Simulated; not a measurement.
# Cu2Ca3Hg2P4, PBE with spin-orbit coupling: a self-consistent calculation at fixed positions

Program: an electronic-structure code (development build), plane waves with its own PAW datasets. The cell is a known structure type with other elements put in, then strained and with its atoms displaced. It was generated, and needn't be a real material.

## Input

Lengths are in Å, energies in eV and positions fractional. Keys for the starting density, mixing and convergence are left out.

```yaml
crystal:
  lattice:
    - [3.84664, 0.057734, -0.032259]
    - [-1.873321, 3.489836, -0.030952]
    - [-0.116784, -0.196813, 15.136179]
  atoms:
    - { symbol: Cu, position: [0.351186, 0.632802, 0.133241] }
    - { symbol: Cu, position: [0.655198, 0.274267, 0.860935] }
    - { symbol: Ca, position: [0.024406, 0.992879, 0.998555] }
    - { symbol: Hg, position: [0.350222, 0.715894, 0.54896] }
    - { symbol: Hg, position: [0.715173, 0.374943, 0.445274] }
    - { symbol: P, position: [0.273144, 0.654035, 0.85862] }
    - { symbol: P, position: [0.677128, 0.332825, 0.117882] }
    - { symbol: Ca, position: [0.003826, 0.986218, 0.27392] }
    - { symbol: Ca, position: [0.000851, 0.982178, 0.731188] }
    - { symbol: P, position: [0.313087, 0.674415, 0.397649] }
    - { symbol: P, position: [0.673717, 0.295492, 0.600224] }
kpoints:
  mp_grid: { grid: [5, 5, 2], shift: [0.0, 0.0, 0.5] }
magnetization:
  noncollinear: true
  spin_orbit: true
scf:
  occupations: { method: fermi_dirac, width: 0.0572 }
hamiltonian:
  pseudopotentials: { kind: paw_fr }
  xc: pbe
total_charge: 2
basis:
  ecutwfc: 420
```

## Result

- Free energy: -49458.1372 eV per cell, -4496.1943 eV per atom (its zero depends on the PAW datasets)
- Energy extrapolated to zero smearing: -49458.1144 eV per cell
- Valence electrons: 126
- k-points at the start of the run: 25
- Spin: spinor wavefunctions, with every site's spin moment under 0.01 μB

Electrons near each atom are the smooth valence density's integral over a sphere (radii in Å: Cu 1.40, Ca 1.40, Hg 1.40, P 1.39). The spheres may overlap, only waves up to 11 Å⁻¹ are summed, and the values aren't ionic charges.

| Atom | Electrons |
|---|---|
| Cu 1 | 18.77 |
| Cu 2 | 18.80 |
| Ca 3 | 8.44 |
| Hg 4 | 19.15 |
| Hg 5 | 19.13 |
| P 6 | 4.71 |
| P 7 | 4.69 |
| Ca 8 | 8.38 |
| Ca 9 | 8.41 |
| P 10 | 5.17 |
| P 11 | 5.04 |

Long-wave Fourier components of the smooth valence density, as its integral over the cell times exp(-iG·r), in electrons:

| h k l | d, Å | Re | Im |
|---|---|---|---|
| 0 0 1 | 15.131 | -6.48 | 0.36 |
| 0 0 2 | 7.565 | 17.9 | 1.54 |
| 0 0 3 | 5.044 | -36.3 | -3.85 |
| 0 0 4 | 3.783 | -14.3 | -3.86 |
| 0 1 0 | 3.517 | -11.1 | 1.21 |
| 0 1 -1 | 3.445 | -4.48 | -14.2 |
| 1 0 0 | 3.416 | -13.5 | 1.20 |
| 0 1 1 | 3.406 | 20.0 | 2.55 |
| 1 0 -1 | 3.351 | 14.2 | -2.09 |
| 1 -1 0 | 3.333 | -18.1 | 0.50 |
| 1 0 1 | 3.313 | -6.68 | -3.69 |
| 1 -1 -1 | 3.256 | -0.84 | 9.85 |
| 1 -1 1 | 3.255 | 22.4 | -4.09 |
| 0 1 -2 | 3.221 | -45.4 | -0.21 |

This state isn't known to be the ground state.
